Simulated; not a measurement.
# N2Br2H8, PBEsol: a self-consistent calculation at fixed positions

Program: an electronic-structure code (development build), plane waves with its own PAW datasets. The cell is strained, with displaced atoms. It was generated, and needn't be a real material.

## Input

Lengths are in Å, energies in eV and positions fractional. Keys for the starting density, mixing and convergence are left out.

```yaml
crystal:
  lattice:
    - [5.901443, 6.2e-05, 0.000123]
    - [6.2e-05, 5.901813, -0.000631]
    - [8.8e-05, -0.000448, 4.19032]
  atoms:
    - { symbol: "N", position: [0.993962, 0.983928, 0.999556] }
    - { symbol: "N", position: [0.500919, 0.499627, 0.965323] }
    - { symbol: Br, position: [0.017129, 0.504814, 0.478035] }
    - { symbol: Br, position: [0.503113, 0.008159, 0.535495] }
    - { symbol: H, position: [0.000523, 0.152252, 0.177295] }
    - { symbol: H, position: [0.340904, 0.513317, 0.118972] }
    - { symbol: H, position: [0.019924, 0.84401, 0.174555] }
    - { symbol: H, position: [0.656976, 0.503888, 0.149663] }
    - { symbol: H, position: [0.493221, 0.360953, 0.853107] }
    - { symbol: H, position: [0.847934, 0.992373, 0.877018] }
    - { symbol: H, position: [0.48917, 0.629301, 0.890473] }
    - { symbol: H, position: [0.154708, 0.992259, 0.842884] }
kpoints:
  mp_grid: { grid: [3, 3, 4], shift: [0.5, 0.5, 0.5] }
magnetization:
  spin_polarized: false
scf:
  occupations: { method: fermi_dirac }
hamiltonian:
  pseudopotentials: { kind: paw }
  xc: pbesol
basis:
  ecutwfc: 420
```

## Result

- Free energy: -6358.9596 eV per cell, -529.9133 eV per atom (its zero depends on the PAW datasets)
- Energy extrapolated to zero smearing: -6358.9596 eV per cell
- Valence electrons: 32
- k-points at the start of the run: 18
- Spin: not polarised

Electrons near each atom are the smooth valence density's integral over a sphere (radii in Å: N 1.02, Br 1.40, H 0.66). The spheres may overlap, only waves up to 11 Å⁻¹ are summed, and the values aren't ionic charges.

| Atom | Electrons |
|---|---|
| N 1 | 5.32 |
| N 2 | 5.68 |
| Br 3 | 6.04 |
| Br 4 | 6.06 |
| H 5 | 0.62 |
| H 6 | 0.73 |
| H 7 | 0.77 |
| H 8 | 0.65 |
| H 9 | 1.08 |
| H 10 | 0.96 |
| H 11 | 1.39 |
| H 12 | 0.71 |

Long-wave Fourier components of the smooth valence density, as its integral over the cell times exp(-iG·r), in electrons:

| h k l | d, Å | Re | Im |
|---|---|---|---|
| 0 1 0 | 5.902 | -0.14 | 0.46 |
| 1 0 0 | 5.901 | -0.04 | -0.51 |
| 0 0 1 | 4.190 | 2.46 | 1.09 |
| 1 1 0 | 4.173 | 2.40 | 1.53 |
| 1 -1 0 | 4.173 | 2.21 | -0.10 |
| 0 1 -1 | 3.417 | -0.33 | -0.50 |
| 1 0 1 | 3.417 | -0.20 | -2.60 |
| 1 0 -1 | 3.417 | -0.23 | 3.39 |
| 0 1 1 | 3.416 | -0.06 | 1.67 |
| 1 -1 1 | 2.957 | 13.8 | 0.42 |
| 1 1 -1 | 2.957 | 13.8 | -0.50 |
| 1 1 1 | 2.957 | 13.6 | 0.45 |
| 1 -1 -1 | 2.957 | 13.6 | -0.75 |
| 0 2 0 | 2.951 | 13.9 | 0.19 |

This state isn't known to be the ground state.
